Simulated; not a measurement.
# Tl12Y4Sb, a composed functional: a self-consistent calculation at fixed positions

Program: an electronic-structure code (development build), plane waves with its own PAW datasets. The cell is a crystal's, with a point defect. It was generated, and needn't be a real material.

## Input

Lengths are in Å, energies in eV and positions fractional. Keys for the starting density, mixing and convergence are left out.

```yaml
crystal:
  lattice:
    - [4.866769, -0.002042, -4.862066]
    - [0.00083, 9.716312, 0.004915]
    - [4.874361, 0.002872, 4.869658]
  atoms:
    - { symbol: Tl, position: [0.232707, 0.259355, 0.755028] }
    - { symbol: Tl, position: [0.261211, 0.715802, 0.759455] }
    - { symbol: Tl, position: [0.747522, 0.252932, 0.23648] }
    - { symbol: Tl, position: [0.752466, 0.740415, 0.264944] }
    - { symbol: Tl, position: [0.994461, 0.999337, 0.501649] }
    - { symbol: Tl, position: [0.030659, 0.484942, 0.492041] }
    - { symbol: Tl, position: [0.464688, 0.993444, 0.982047] }
    - { symbol: Tl, position: [0.534816, 0.497988, 0.996389] }
    - { symbol: Tl, position: [0.209162, 0.251116, 0.270363] }
    - { symbol: Tl, position: [0.2409, 0.750059, 0.245966] }
    - { symbol: Tl, position: [0.753979, 0.266574, 0.743512] }
    - { symbol: Tl, position: [0.767638, 0.753333, 0.734362] }
    - { symbol: "Y", position: [0.963558, 0.989644, 0.022965] }
    - { symbol: "Y", position: [0.025886, 0.489645, 0.010898] }
    - { symbol: "Y", position: [0.483846, 0.998403, 0.495705] }
    - { symbol: "Y", position: [0.489461, 0.496168, 0.483105] }
    - { symbol: Sb, position: [0.507701, 0.736786, 0.01879] }
kpoints:
  mp_grid: { grid: [3, 2, 3], shift: [0.5, 0.0, 0.5] }
magnetization:
  spin_polarized: false
scf:
  occupations: { method: fermi_dirac }
  lower_state_search: "off"
hamiltonian:
  pseudopotentials: { kind: paw }
  xc: { exchange: r2scan, correlation: pbe }
basis:
  ecutwfc: 500
```

## Result

- Free energy: -159411.9371 eV per cell, -9377.1728 eV per atom (its zero depends on the PAW datasets)
- Energy extrapolated to zero smearing: -159411.8236 eV per cell
- Valence electrons: 215
- k-points at the start of the run: 10
- Spin: not polarised

Electrons near each atom are the smooth valence density's integral over a sphere (radii in Å: Tl 1.40, Y 1.40, Sb 1.40). The spheres may overlap, only waves up to 11 Å⁻¹ are summed, and the values aren't ionic charges.

| Atom | Electrons |
|---|---|
| Tl 1 | 11.30 |
| Tl 2 | 11.52 |
| Tl 3 | 11.30 |
| Tl 4 | 11.58 |
| Tl 5 | 11.29 |
| Tl 6 | 11.34 |
| Tl 7 | 11.46 |
| Tl 8 | 11.62 |
| Tl 9 | 11.34 |
| Tl 10 | 11.56 |
| Tl 11 | 11.28 |
| Tl 12 | 11.41 |
| Y 13 | 8.72 |
| Y 14 | 8.77 |
| Y 15 | 8.69 |
| Y 16 | 8.75 |
| Sb 17 | 14.12 |

Long-wave Fourier components of the smooth valence density, as its integral over the cell times exp(-iG·r), in electrons:

| h k l | d, Å | Re | Im |
|---|---|---|---|
| 0 1 0 | 9.716 | -6.46 | 12.9 |
| 0 0 1 | 6.890 | 11.2 | -3.59 |
| 1 0 0 | 6.879 | -7.69 | -1.72 |
| 0 1 1 | 5.623 | 0.33 | 12.0 |
| 0 1 -1 | 5.618 | -3.03 | 14.2 |
| 1 -1 0 | 5.616 | 1.97 | 18.2 |
| 1 1 0 | 5.613 | 0.54 | -14.3 |
| 1 0 1 | 4.871 | -20.1 | 0.25 |
| 1 0 -1 | 4.866 | -21.3 | 4.78 |
| 0 2 0 | 4.858 | -19.6 | 2.45 |
| 1 1 1 | 4.354 | 0.33 | -15.4 |
| 1 -1 1 | 4.354 | -2.60 | 6.64 |
| 1 -1 -1 | 4.353 | -3.03 | 8.59 |
| 1 1 -1 | 4.349 | 7.62 | -11.7 |

This state isn't known to be the ground state.
